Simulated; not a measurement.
# CaC, PBE: a self-consistent calculation at fixed positions

Program: an electronic-structure code (development build), plane waves with its own PAW datasets. The cell is a known structure type with other elements put in, then strained and with its atoms displaced. It was generated, and needn't be a real material.

## Input

Lengths are in Å, energies in eV and positions fractional. Keys for the starting density, mixing and convergence are left out.

```yaml
crystal:
  lattice:
    - [1.607259, 2.818279, 0.014952]
    - [-1.618907, 2.825004, -0.00101]
    - [0.015581, 0.007857, 3.131272]
  atoms:
    - { symbol: Ca, position: [0.022768, 0.99703, 0.012826] }
    - { symbol: C, position: [0.642839, 0.670834, 0.526608] }
kpoints:
  mp_grid: { grid: [6, 6, 6], shift: [0.5, 0.5, 0.0] }
magnetization:
  spin_polarized: false
scf:
  occupations: { method: gaussian, width: 0.0122 }
  lower_state_search: "off"
hamiltonian:
  pseudopotentials: { kind: paw }
  xc: pbe
basis:
  ecutwfc: 420
```

## Result

- Free energy: -2064.7022 eV per cell, -1032.3511 eV per atom (its zero depends on the PAW datasets)
- Energy extrapolated to zero smearing: -2064.7021 eV per cell
- Valence electrons: 14
- k-points at the start of the run: 108
- Spin: not polarised

Electrons near each atom are the smooth valence density's integral over a sphere (radii in Å: Ca 1.40, C 1.06). The spheres may overlap, only waves up to 11 Å⁻¹ are summed, and the values aren't ionic charges.

| Atom | Electrons |
|---|---|
| Ca 1 | 8.91 |
| C 2 | 3.48 |

Long-wave Fourier components of the smooth valence density, as its integral over the cell times exp(-iG·r), in electrons:

| h k l | d, Å | Re | Im |
|---|---|---|---|
| 0 0 1 | 3.131 | 3.41 | -0.06 |
| 1 1 0 | 2.822 | 4.49 | -2.77 |
| 0 1 0 | 2.806 | 4.31 | 2.08 |
| 1 0 0 | 2.796 | 3.92 | 0.97 |
| 1 1 1 | 2.101 | 4.48 | 0.21 |
| 1 0 1 | 2.097 | 4.41 | -1.86 |
| 0 1 -1 | 2.096 | 4.63 | -0.53 |
| 1 1 -1 | 2.091 | 4.14 | 1.00 |
| 0 1 1 | 2.083 | 4.24 | -1.35 |
| 1 0 -1 | 2.074 | 4.73 | -0.94 |
| 1 2 0 | 1.628 | 3.10 | -0.19 |
| 2 1 0 | 1.622 | 2.94 | -0.45 |
| 1 -1 0 | 1.613 | 2.94 | -0.26 |
| 0 0 2 | 1.566 | 2.57 | -0.50 |

This state isn't known to be the ground state.
